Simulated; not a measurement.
# Ce4As4Au4, r2SCAN: a self-consistent calculation at fixed positions

Program: an electronic-structure code (development build), plane waves with its own PAW datasets. The cell is a slab in vacuum. It was generated, and needn't be a real material.

## Input

Lengths are in Å, energies in eV and positions fractional. Keys for the starting density, mixing and convergence are left out.

```yaml
crystal:
  lattice:
    - [9.687847, 0.0, 0.0]
    - [0.043116, 7.276178, 0.0]
    - [0.0, 0.0, 14.896501]
  atoms:
    - { symbol: Ce, position: [0.316083, 0.224544, 0.20073] }
    - { symbol: Ce, position: [0.825774, 0.262273, 0.056113] }
    - { symbol: Ce, position: [0.117847, 0.747496, 0.189667] }
    - { symbol: Ce, position: [0.667205, 0.784658, 0.06789] }
    - { symbol: As, position: [0.004998, 0.112013, 0.201805] }
    - { symbol: As, position: [0.547524, 0.389936, 0.066167] }
    - { symbol: As, position: [0.462042, 0.580835, 0.204144] }
    - { symbol: As, position: [0.959771, 0.889442, 0.064299] }
    - { symbol: Au, position: [0.625844, 0.098328, 0.211747] }
    - { symbol: Au, position: [0.146108, 0.418435, 0.072007] }
    - { symbol: Au, position: [0.829014, 0.558369, 0.203266] }
    - { symbol: Au, position: [0.366859, 0.891282, 0.077763] }
kpoints:
  mp_grid: { grid: [2, 3, 1], shift: [0.0, 0.0, 0.0] }
magnetization:
  spin_polarized: false
scf:
  occupations: { method: fermi_dirac }
  lower_state_search: standard
hamiltonian:
  pseudopotentials: { kind: paw }
  xc: r2scan
basis:
  ecutwfc: 500
```

## Result

- Free energy: -98471.0191 eV per cell, -8205.9183 eV per atom (its zero depends on the PAW datasets)
- Energy extrapolated to zero smearing: -98470.5291 eV per cell
- Valence electrons: 184
- k-points at the start of the run: 4
- Spin: not polarised

Electrons near each atom are the smooth valence density's integral over a sphere (radii in Å: Ce 1.40, As 1.40, Au 1.40). The spheres may overlap, only waves up to 11 Å⁻¹ are summed, and the values aren't ionic charges.

| Atom | Electrons |
|---|---|
| Ce 1 | 9.27 |
| Ce 2 | 9.30 |
| Ce 3 | 9.36 |
| Ce 4 | 9.27 |
| As 5 | 14.02 |
| As 6 | 13.99 |
| As 7 | 13.90 |
| As 8 | 14.16 |
| Au 9 | 17.77 |
| Au 10 | 17.82 |
| Au 11 | 17.79 |
| Au 12 | 17.81 |

Long-wave Fourier components of the smooth valence density, as its integral over the cell times exp(-iG·r), in electrons:

| h k l | d, Å | Re | Im |
|---|---|---|---|
| 0 0 1 | 14.896 | 108 | -123 |
| 1 0 0 | 9.688 | -1.53 | 6.74 |
| 1 0 1 | 8.121 | 6.79 | 1.96 |
| 1 0 -1 | 8.121 | -5.69 | -2.17 |
| 0 0 2 | 7.448 | -14.8 | -109 |
| 0 1 0 | 7.276 | -2.49 | -3.65 |
| 0 1 1 | 6.538 | -5.75 | 2.69 |
| 0 1 -1 | 6.538 | 2.40 | -0.75 |
| 1 0 2 | 5.905 | 0.80 | -8.03 |
| 1 0 -2 | 5.905 | 4.00 | -8.03 |
| 1 1 0 | 5.835 | 8.12 | 0.70 |
| 1 -1 0 | 5.801 | 2.47 | -1.15 |
| 1 1 1 | 5.433 | 5.65 | -4.90 |
| 1 1 -1 | 5.433 | 4.88 | 4.28 |

This state isn't known to be the ground state.
